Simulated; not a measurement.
# W4B4, PBE: a self-consistent calculation at fixed positions

Program: an electronic-structure code (development build), plane waves with its own PAW datasets. The cell is strained, with displaced atoms. It was generated, and needn't be a real material.

## Input

Lengths are in Å, energies in eV and positions fractional. Keys for the starting density, mixing and convergence are left out.

```yaml
crystal:
  lattice:
    - [-0.023195, 3.082647, 0.006794]
    - [3.043846, -0.023195, 0.007826]
    - [1.489059, 1.511263, -8.349511]
  atoms:
    - { symbol: W, position: [0.164414, 0.172473, 0.611056] }
    - { symbol: W, position: [0.900833, 0.447495, 0.12164] }
    - { symbol: W, position: [0.495226, 0.031657, 0.888426] }
    - { symbol: W, position: [0.795653, 0.769775, 0.401628] }
    - { symbol: B, position: [0.36038, 0.376916, 0.29696] }
    - { symbol: B, position: [0.109183, 0.59276, 0.774711] }
    - { symbol: B, position: [0.385003, 0.90386, 0.196607] }
    - { symbol: B, position: [0.670369, 0.628106, 0.696908] }
kpoints:
  mp_grid: { grid: [6, 6, 2], shift: [0.5, 0.5, 0.5] }
magnetization:
  spin_polarized: false
scf:
  occupations: { method: fermi_dirac }
  lower_state_search: "off"
hamiltonian:
  pseudopotentials: { kind: paw }
  xc: pbe
basis:
  ecutwfc: 420
```

## Result

- Free energy: -42163.3619 eV per cell, -5270.4202 eV per atom (its zero depends on the PAW datasets)
- Energy extrapolated to zero smearing: -42163.3203 eV per cell
- Valence electrons: 68
- k-points at the start of the run: 36
- Spin: not polarised

Electrons near each atom are the smooth valence density's integral over a sphere (radii in Å: W 1.40, B 1.15). The spheres may overlap, only waves up to 11 Å⁻¹ are summed, and the values aren't ionic charges.

| Atom | Electrons |
|---|---|
| W 1 | 13.36 |
| W 2 | 13.17 |
| W 3 | 12.93 |
| W 4 | 13.05 |
| B 5 | 3.83 |
| B 6 | 3.99 |
| B 7 | 3.72 |
| B 8 | 3.91 |

Long-wave Fourier components of the smooth valence density, as its integral over the cell times exp(-iG·r), in electrons:

| h k l | d, Å | Re | Im |
|---|---|---|---|
| 0 0 1 | 8.357 | -1.58 | 0.29 |
| 0 0 2 | 4.178 | 0.18 | -1.31 |
| 1 0 0 | 3.034 | 3.00 | 3.19 |
| 1 0 1 | 3.029 | 3.54 | -3.89 |
| 0 1 0 | 2.997 | 2.52 | -1.39 |
| 0 1 1 | 2.992 | 3.71 | 5.52 |
| 0 0 3 | 2.786 | -2.22 | -0.26 |
| 1 0 -1 | 2.702 | -13.1 | 6.03 |
| 1 0 2 | 2.692 | -5.17 | -9.89 |
| 0 1 -1 | 2.677 | -6.90 | -10.9 |
| 0 1 2 | 2.665 | -7.99 | 8.73 |
| 1 0 -2 | 2.271 | 5.89 | 11.4 |
| 1 0 3 | 2.261 | 12.1 | -9.23 |
| 0 1 -2 | 2.256 | 11.0 | -7.22 |

This state isn't known to be the ground state.
